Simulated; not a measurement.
# LaMnGa3, a composed functional: a self-consistent calculation at fixed positions

Program: an electronic-structure code (development build), plane waves with its own PAW datasets. The cell is a known structure type with other elements put in, then strained and with its atoms displaced. It was generated, and needn't be a real material.

## Input

Lengths are in Å, energies in eV and positions fractional. Keys for the starting density, mixing and convergence are left out.

```yaml
crystal:
  lattice:
    - [-0.001588, 4.339545, 0.018534]
    - [4.365135, -0.001588, 0.009808]
    - [2.169813, 2.146376, -5.2995]
  atoms:
    - { symbol: La, position: [0.158646, 0.155566, 0.69934] }
    - { symbol: Mn, position: [0.497351, 0.555707, 0.987288] }
    - { symbol: Ga, position: [0.928232, 0.368506, 0.245464] }
    - { symbol: Ga, position: [0.38251, 0.825332, 0.253478] }
    - { symbol: Ga, position: [0.754736, 0.733151, 0.552343] }
kpoints:
  mp_grid: { grid: [5, 5, 4], shift: [0.5, 0.5, 0.0] }
magnetization:
  spin_polarized: false
scf:
  occupations: { method: fermi_dirac, width: 0.0667 }
  lower_state_search: "off"
hamiltonian:
  pseudopotentials: { kind: paw }
  xc: { exchange: r2scan, correlation: pbesol }
basis:
  ecutwfc: 500
```

## Result

- Free energy: -21568.8621 eV per cell, -4313.7724 eV per atom (its zero depends on the PAW datasets)
- Energy extrapolated to zero smearing: -21568.8374 eV per cell
- Valence electrons: 65
- k-points at the start of the run: 51
- Spin: not polarised

Electrons near each atom are the smooth valence density's integral over a sphere (radii in Å: La 1.40, Mn 1.40, Ga 1.40). The spheres may overlap, only waves up to 11 Å⁻¹ are summed, and the values aren't ionic charges.

| Atom | Electrons |
|---|---|
| La 1 | 8.21 |
| Mn 2 | 14.59 |
| Ga 3 | 12.14 |
| Ga 4 | 12.22 |
| Ga 5 | 12.32 |

Long-wave Fourier components of the smooth valence density, as its integral over the cell times exp(-iG·r), in electrons:

| h k l | d, Å | Re | Im |
|---|---|---|---|
| 0 0 1 | 5.314 | 0.09 | -10.7 |
| 0 1 0 | 4.044 | -11.5 | 11.3 |
| 0 1 1 | 4.031 | -9.09 | -0.27 |
| 1 0 0 | 4.029 | -6.96 | 2.73 |
| 1 0 1 | 4.005 | -14.1 | -7.73 |
| 1 -1 0 | 3.079 | 5.83 | 9.22 |
| 1 1 1 | 3.076 | 5.36 | -5.16 |
| 0 1 -1 | 2.757 | -10.1 | -6.90 |
| 1 0 -1 | 2.756 | -8.05 | -6.95 |
| 0 1 2 | 2.744 | -6.94 | 9.58 |
| 1 0 2 | 2.733 | -8.12 | 7.40 |
| 1 1 0 | 2.673 | -0.90 | -23.1 |
| 1 -1 -1 | 2.667 | -6.44 | -17.7 |
| 1 -1 1 | 2.660 | 6.17 | 26.8 |

This state isn't known to be the ground state.
